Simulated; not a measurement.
# Ba2CaWO6, B3LYP5: a self-consistent calculation at fixed positions

Program: an electronic-structure code (development build), plane waves with its own PAW datasets. The cell matches entry 1563079 of the Crystallography Open Database, at 0.970 times its volume per atom.

## Input

Lengths are in Å, energies in eV and positions fractional. Keys for the starting density, mixing and convergence are left out.

```yaml
crystal:
  lattice:
    - [0.0, 5.877996, 0.0]
    - [5.877996, 0.0, 0.0]
    - [2.938998, 2.938998, -4.158721]
  atoms:
    - { symbol: Ba, position: [0.75, 0.25, 0.5] }
    - { symbol: Ba, position: [0.25, 0.75, 0.5] }
    - { symbol: Ca, position: [0.0, 0.0, 0.0] }
    - { symbol: W, position: [0.5, 0.5, 0.0] }
    - { symbol: O, position: [0.2733, 0.2733, 0.4534] }
    - { symbol: O, position: [0.7267, 0.7267, 0.5466] }
    - { symbol: O, position: [0.2793, 0.26188, 0.0] }
    - { symbol: O, position: [0.26188, 0.7207, 0.0] }
    - { symbol: O, position: [0.7207, 0.73812, 0.0] }
    - { symbol: O, position: [0.73812, 0.2793, 0.0] }
kpoints:
  mp_grid: { grid: [2, 2, 3], shift: [0, 0, 0] }
magnetization:
  spin_polarized: false
scf:
  occupations: { method: fermi_dirac }
hamiltonian:
  pseudopotentials: { kind: paw }
  xc: b3lyp5
basis:
  ecutwfc: 420
```

## Result

The hybrid ran on the mesh above. Its free energy and density were then corrected to a 4×4×4 mesh, by adding the change that a BLYP run showed between the two meshes.

- Free energy: -27554.2757 eV per cell, -2755.4276 eV per atom (its zero depends on the PAW datasets)
- Valence electrons: 80
- k-points at the start of the run: 8
- Spin: not polarised

Electrons near each atom are the smooth valence density's integral over a sphere (radii in Å: Ba 1.40, Ca 1.40, W 1.40, O 0.95). The spheres may overlap, only waves up to 11 Å⁻¹ are summed, and the values aren't ionic charges.

| Atom | Electrons |
|---|---|
| Ba 1 | 7.36 |
| Ba 2 | 7.36 |
| Ca 3 | 8.84 |
| W 4 | 13.68 |
| O 5 | 5.82 |
| O 6 | 5.82 |
| O 7 | 5.81 |
| O 8 | 5.81 |
| O 9 | 5.81 |
| O 10 | 5.81 |

Long-wave Fourier components of the smooth valence density, as the integral over the cell of the density times exp(-iG·r), in electrons:

| h k l | d, Å | Re | Im |
|---|---|---|---|
| 0 1 0 | 4.800 | -7.04 | 0.00 |
| 0 1 1 | 4.800 | -7.04 | 0.00 |
| 1 0 0 | 4.800 | -7.04 | 0.00 |
| 1 0 1 | 4.800 | -7.04 | 0.00 |
| 0 0 1 | 4.159 | 16.7 | 0.00 |
| 1 1 1 | 4.156 | 16.5 | 0.00 |
| 1 -1 0 | 4.156 | 16.5 | 0.00 |
| 1 1 0 | 2.940 | 10.7 | 0.00 |
| 1 1 2 | 2.940 | 10.7 | 0.00 |
| 1 -1 1 | 2.940 | 10.7 | 0.00 |
| 1 -1 -1 | 2.940 | 10.7 | 0.00 |
| 0 2 1 | 2.939 | 10.7 | 0.00 |
| 2 0 1 | 2.939 | 10.7 | 0.00 |
| 0 1 2 | 2.507 | 0.52 | 0.00 |

This state isn't known to be the ground state.
